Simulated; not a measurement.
# TmK3O8V2, PBE: a self-consistent calculation at fixed positions

Program: an electronic-structure code (development build), plane waves with its own PAW datasets. The cell is disordered. It was generated, and needn't be a real material.

## Input

Lengths are in Å, energies in eV and positions fractional. Keys for the starting density, mixing and convergence are left out.

```yaml
crystal:
  lattice:
    - [6.146569, -0.644354, -1.264703]
    - [1.577825, 7.239491, -0.232915]
    - [0.8257, 1.222517, 5.146182]
  atoms:
    - { symbol: Tm, position: [0.831182, 0.702629, 0.548871] }
    - { symbol: K, position: [0.997633, 0.289444, 0.95623] }
    - { symbol: K, position: [0.125536, 0.708351, 0.068981] }
    - { symbol: O, position: [0.318869, 0.723178, 0.647899] }
    - { symbol: O, position: [0.668766, 0.110638, 0.97019] }
    - { symbol: O, position: [0.713546, 0.027978, 0.304211] }
    - { symbol: O, position: [0.456908, 0.154361, 0.72579] }
    - { symbol: O, position: [0.944592, 0.40829, 0.405067] }
    - { symbol: O, position: [0.279262, 0.485644, 0.72851] }
    - { symbol: O, position: [0.239368, 0.968367, 0.70893] }
    - { symbol: O, position: [0.476241, 0.695361, 0.345249] }
    - { symbol: V, position: [0.351622, 0.996952, 0.305844] }
    - { symbol: V, position: [0.567899, 0.831313, 0.942325] }
    - { symbol: K, position: [0.551504, 0.364075, 0.282986] }
kpoints:
  mp_grid: { grid: [3, 3, 4], shift: [0.5, 0.0, 0.5] }
magnetization:
  spin_polarized: false
scf:
  occupations: { method: fermi_dirac }
  lower_state_search: "off"
hamiltonian:
  pseudopotentials: { kind: paw }
  xc: pbe
basis:
  ecutwfc: 420
```

## Result

- Free energy: -27871.5343 eV per cell, -1990.8239 eV per atom (its zero depends on the PAW datasets)
- Energy extrapolated to zero smearing: -27871.1341 eV per cell
- Valence electrons: 124
- k-points at the start of the run: 18
- Spin: not polarised

Electrons near each atom are the smooth valence density's integral over a sphere (radii in Å: Tm 1.40, K 1.40, O 0.95, V 1.40). The spheres may overlap, only waves up to 11 Å⁻¹ are summed, and the values aren't ionic charges.

| Atom | Electrons |
|---|---|
| Tm 1 | 20.79 |
| K 2 | 7.89 |
| K 3 | 7.97 |
| O 4 | 5.36 |
| O 5 | 5.41 |
| O 6 | 5.45 |
| O 7 | 5.34 |
| O 8 | 5.42 |
| O 9 | 5.34 |
| O 10 | 5.39 |
| O 11 | 5.51 |
| V 12 | 11.66 |
| V 13 | 11.73 |
| K 14 | 7.93 |

Long-wave Fourier components of the smooth valence density, as its integral over the cell times exp(-iG·r), in electrons:

| h k l | d, Å | Re | Im |
|---|---|---|---|
| 0 1 0 | 7.158 | 7.41 | 23.6 |
| 1 0 0 | 6.239 | -14.1 | 4.45 |
| 0 0 1 | 5.192 | -11.2 | 0.32 |
| 1 1 0 | 5.046 | -23.0 | -4.40 |
| 0 1 1 | 4.770 | 3.74 | -17.2 |
| 1 -1 0 | 4.422 | -15.6 | -3.15 |
| 1 0 -1 | 4.190 | -10.6 | -12.4 |
| 1 0 1 | 3.817 | 1.10 | -0.80 |
| 0 1 -1 | 3.800 | 16.5 | -10.6 |
| 1 1 1 | 3.792 | 6.87 | -5.48 |
| 1 -1 -1 | 3.787 | -11.1 | 16.1 |
| 0 2 0 | 3.579 | -14.1 | -3.91 |
| 1 1 -1 | 3.467 | 15.0 | 9.23 |
| 0 2 1 | 3.336 | 4.03 | -1.31 |

This state isn't known to be the ground state.
